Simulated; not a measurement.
# Mn4Bi4, a composed functional: a self-consistent calculation at fixed positions

Program: an electronic-structure code (development build), plane waves with its own PAW datasets. The cell is disordered. It was generated, and needn't be a real material.

## Input

Lengths are in Å, energies in eV and positions fractional. Keys for the starting density, mixing and convergence are left out.

```yaml
crystal:
  lattice:
    - [5.968054, 0.336282, -0.580166]
    - [0.215482, 6.484753, 0.329481]
    - [0.532452, -0.024835, 5.698425]
  atoms:
    - { symbol: Mn, position: [0.601938, 0.297992, 0.68251] }
    - { symbol: Mn, position: [0.42727, 0.395621, 0.164189] }
    - { symbol: Mn, position: [0.923429, 0.439037, 0.174946] }
    - { symbol: Mn, position: [0.135518, 0.187139, 0.794131] }
    - { symbol: Bi, position: [0.166773, 0.013558, 0.304173] }
    - { symbol: Bi, position: [0.786559, 0.880862, 0.916256] }
    - { symbol: Bi, position: [0.627868, 0.768352, 0.421807] }
    - { symbol: Bi, position: [0.198627, 0.64604, 0.683848] }
kpoints:
  mp_grid: { grid: [3, 3, 3], shift: [0.5, 0.0, 0.0] }
magnetization:
  spin_polarized: false
scf:
  occupations: { method: gaussian, width: 0.0216 }
  lower_state_search: "off"
hamiltonian:
  pseudopotentials: { kind: paw }
  xc:
    exchange: { pbe: { weight: 1.0, kappa: 0.948, mu: 0.2739 } }
    correlation: pbe
basis:
  ecutwfc: 420
```

## Result

- Free energy: -65646.1076 eV per cell, -8205.7635 eV per atom (its zero depends on the PAW datasets)
- Energy extrapolated to zero smearing: -65646.1042 eV per cell
- Valence electrons: 120
- k-points at the start of the run: 14
- Spin: not polarised

Electrons near each atom are the smooth valence density's integral over a sphere (radii in Å: Mn 1.40, Bi 1.40). The spheres may overlap, only waves up to 11 Å⁻¹ are summed, and the values aren't ionic charges.

| Atom | Electrons |
|---|---|
| Mn 1 | 13.83 |
| Mn 2 | 13.86 |
| Mn 3 | 13.87 |
| Mn 4 | 13.93 |
| Bi 5 | 12.79 |
| Bi 6 | 12.79 |
| Bi 7 | 12.82 |
| Bi 8 | 12.76 |

Long-wave Fourier components of the smooth valence density, as the integral over the cell of the density times exp(-iG·r), in electrons:

| h k l | d, Å | Re | Im |
|---|---|---|---|
| 0 1 0 | 6.466 | -6.59 | -8.85 |
| 1 0 0 | 5.984 | 2.28 | -3.31 |
| 0 0 1 | 5.716 | 1.91 | 1.70 |
| 1 1 0 | 4.589 | -1.38 | -0.16 |
| 0 1 1 | 4.392 | 1.22 | -3.33 |
| 1 -1 0 | 4.218 | 18.8 | -2.49 |
| 0 1 -1 | 4.181 | -6.61 | -17.5 |
| 1 0 -1 | 4.150 | 9.26 | 2.14 |
| 1 0 1 | 4.117 | 12.3 | 4.71 |
| 1 1 1 | 3.630 | -24.1 | 15.6 |
| 1 1 -1 | 3.529 | 9.97 | -0.67 |
| 1 -1 -1 | 3.458 | 13.8 | 7.44 |
| 1 -1 1 | 3.334 | 2.56 | -0.89 |
| 0 2 0 | 3.233 | -7.52 | 17.2 |

This state isn't known to be the ground state. Spin polarisation was switched off, and a magnetic state may lie much lower.
